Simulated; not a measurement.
# Pr2Ge3Zn6, a composed functional: a self-consistent calculation at fixed positions

Program: an electronic-structure code (development build), plane waves with its own PAW datasets. The cell is strained, with displaced atoms. It was generated, and needn't be a real material.

## Input

Lengths are in Å, energies in eV and positions fractional. Keys for the starting density, mixing and convergence are left out.

```yaml
crystal:
  lattice:
    - [7.641469, -0.002157, -0.030906]
    - [-3.822602, 6.509352, 0.021189]
    - [-0.016548, 0.003546, 4.082804]
  atoms:
    - { symbol: Pr, position: [0.349508, 0.667075, 0.006806] }
    - { symbol: Pr, position: [0.694926, 0.34932, 0.041516] }
    - { symbol: Ge, position: [0.392154, 0.019183, 0.496658] }
    - { symbol: Ge, position: [0.655202, 0.663493, 0.470823] }
    - { symbol: Ge, position: [0.016961, 0.433031, 0.46566] }
    - { symbol: Zn, position: [0.744656, 0.992567, 0.43278] }
    - { symbol: Zn, position: [0.292172, 0.265398, 0.517604] }
    - { symbol: Zn, position: [0.005616, 0.705899, 0.536261] }
    - { symbol: Zn, position: [0.169657, 0.994569, 0.991372] }
    - { symbol: Zn, position: [0.809843, 0.807761, 0.02745] }
    - { symbol: Zn, position: [0.989313, 0.171745, 0.070154] }
kpoints:
  mp_grid: { grid: [3, 3, 5], shift: [0.0, 0.0, 0.0] }
magnetization:
  spin_polarized: false
scf:
  occupations: { method: fermi_dirac }
  lower_state_search: standard
hamiltonian:
  pseudopotentials: { kind: paw }
  xc: { exchange: r2scan, correlation: pbe }
basis:
  ecutwfc: 500
```

## Result

- Free energy: -46752.3197 eV per cell, -4250.2109 eV per atom (its zero depends on the PAW datasets)
- Energy extrapolated to zero smearing: -46751.9889 eV per cell
- Valence electrons: 140
- k-points at the start of the run: 23
- Spin: not polarised

Electrons near each atom are the smooth valence density's integral over a sphere (radii in Å: Pr 1.40, Ge 1.40, Zn 1.40). The spheres may overlap, only waves up to 11 Å⁻¹ are summed, and the values aren't ionic charges.

| Atom | Electrons |
|---|---|
| Pr 1 | 10.39 |
| Pr 2 | 10.45 |
| Ge 3 | 13.15 |
| Ge 4 | 13.50 |
| Ge 5 | 13.36 |
| Zn 6 | 11.58 |
| Zn 7 | 11.25 |
| Zn 8 | 11.59 |
| Zn 9 | 11.50 |
| Zn 10 | 11.89 |
| Zn 11 | 11.60 |

Long-wave Fourier components of the smooth valence density, as the integral over the cell of the density times exp(-iG·r), in electrons:

| h k l | d, Å | Re | Im |
|---|---|---|---|
| 1 -1 0 | 6.591 | 10.5 | -2.37 |
| 1 0 0 | 6.588 | 13.9 | 3.91 |
| 0 1 0 | 6.508 | 9.91 | 5.86 |
| 0 0 1 | 4.083 | -17.7 | -13.2 |
| 2 -1 0 | 3.821 | -15.1 | 15.0 |
| 1 -2 0 | 3.774 | 4.19 | -13.7 |
| 1 1 0 | 3.772 | -18.9 | -9.74 |
| 1 -1 -1 | 3.483 | -0.01 | 4.86 |
| 1 0 -1 | 3.480 | -2.08 | 4.02 |
| 0 1 1 | 3.461 | 5.21 | -3.60 |
| 1 0 1 | 3.461 | 17.1 | -1.05 |
| 1 -1 1 | 3.459 | 19.4 | 2.17 |
| 0 1 -1 | 3.456 | 11.7 | 0.98 |
| 2 -2 0 | 3.296 | -1.26 | 5.31 |

This state isn't known to be the ground state. Spin polarisation was switched off, and a magnetic state may lie much lower.
